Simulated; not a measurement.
# IrB3La, a composed functional: a self-consistent calculation at fixed positions

Program: an electronic-structure code (development build), plane waves with its own PAW datasets. The cell is a known structure type with other elements put in, then strained and with its atoms displaced. It was generated, and needn't be a real material.

## Input

Lengths are in Å, energies in eV and positions fractional. Keys for the starting density, mixing and convergence are left out.

```yaml
crystal:
  lattice:
    - [-0.008185, 3.840433, -0.004507]
    - [3.9091, -0.008185, 0.033162]
    - [1.912362, 1.921301, -4.453784]
  atoms:
    - { symbol: Ir, position: [0.977517, 0.980378, 0.020966] }
    - { symbol: B, position: [0.741424, 0.759895, 0.504629] }
    - { symbol: B, position: [0.64114, 0.11202, 0.767094] }
    - { symbol: B, position: [0.103052, 0.611772, 0.805685] }
    - { symbol: La, position: [0.365464, 0.301068, 0.307718] }
kpoints:
  mp_grid: { grid: [5, 5, 4], shift: [0.5, 0.5, 0.5] }
magnetization:
  spin_polarized: false
scf:
  occupations: { method: fermi_dirac }
  lower_state_search: "off"
hamiltonian:
  pseudopotentials: { kind: paw }
  xc: { exchange: { rpbe: 0.75, pbe: 0.25 }, correlation: pbe }
basis:
  ecutwfc: 420
```

## Result

- Free energy: -18672.2214 eV per cell, -3734.4443 eV per atom (its zero depends on the PAW datasets)
- Energy extrapolated to zero smearing: -18672.1677 eV per cell
- Valence electrons: 37
- k-points at the start of the run: 50
- Spin: not polarised

Electrons near each atom are the smooth valence density's integral over a sphere (radii in Å: Ir 1.40, B 1.15, La 1.40). The spheres may overlap, only waves up to 11 Å⁻¹ are summed, and the values aren't ionic charges.

| Atom | Electrons |
|---|---|
| Ir 1 | 16.45 |
| B 2 | 2.63 |
| B 3 | 2.66 |
| B 4 | 2.70 |
| La 5 | 8.44 |

Long-wave Fourier components of the smooth valence density, as its integral over the cell times exp(-iG·r), in electrons:

| h k l | d, Å | Re | Im |
|---|---|---|---|
| 0 0 1 | 4.468 | 9.48 | -4.01 |
| 0 1 0 | 3.604 | 10.0 | -1.93 |
| 0 1 1 | 3.559 | 7.04 | 1.87 |
| 1 0 1 | 3.531 | 9.14 | 3.05 |
| 1 0 0 | 3.525 | 8.10 | -0.28 |
| 1 -1 0 | 2.745 | 11.0 | -0.88 |
| 1 1 1 | 2.734 | 11.1 | 2.03 |
| 0 1 -1 | 2.389 | 9.53 | 1.24 |
| 1 0 2 | 2.356 | 9.90 | 0.32 |
| 1 -1 1 | 2.353 | 4.48 | -4.14 |
| 1 0 -1 | 2.351 | 9.70 | 0.17 |
| 0 1 2 | 2.350 | 9.07 | 0.82 |
| 1 1 0 | 2.342 | 4.99 | 5.54 |
| 1 -1 -1 | 2.325 | 6.27 | 4.72 |

This state isn't known to be the ground state.
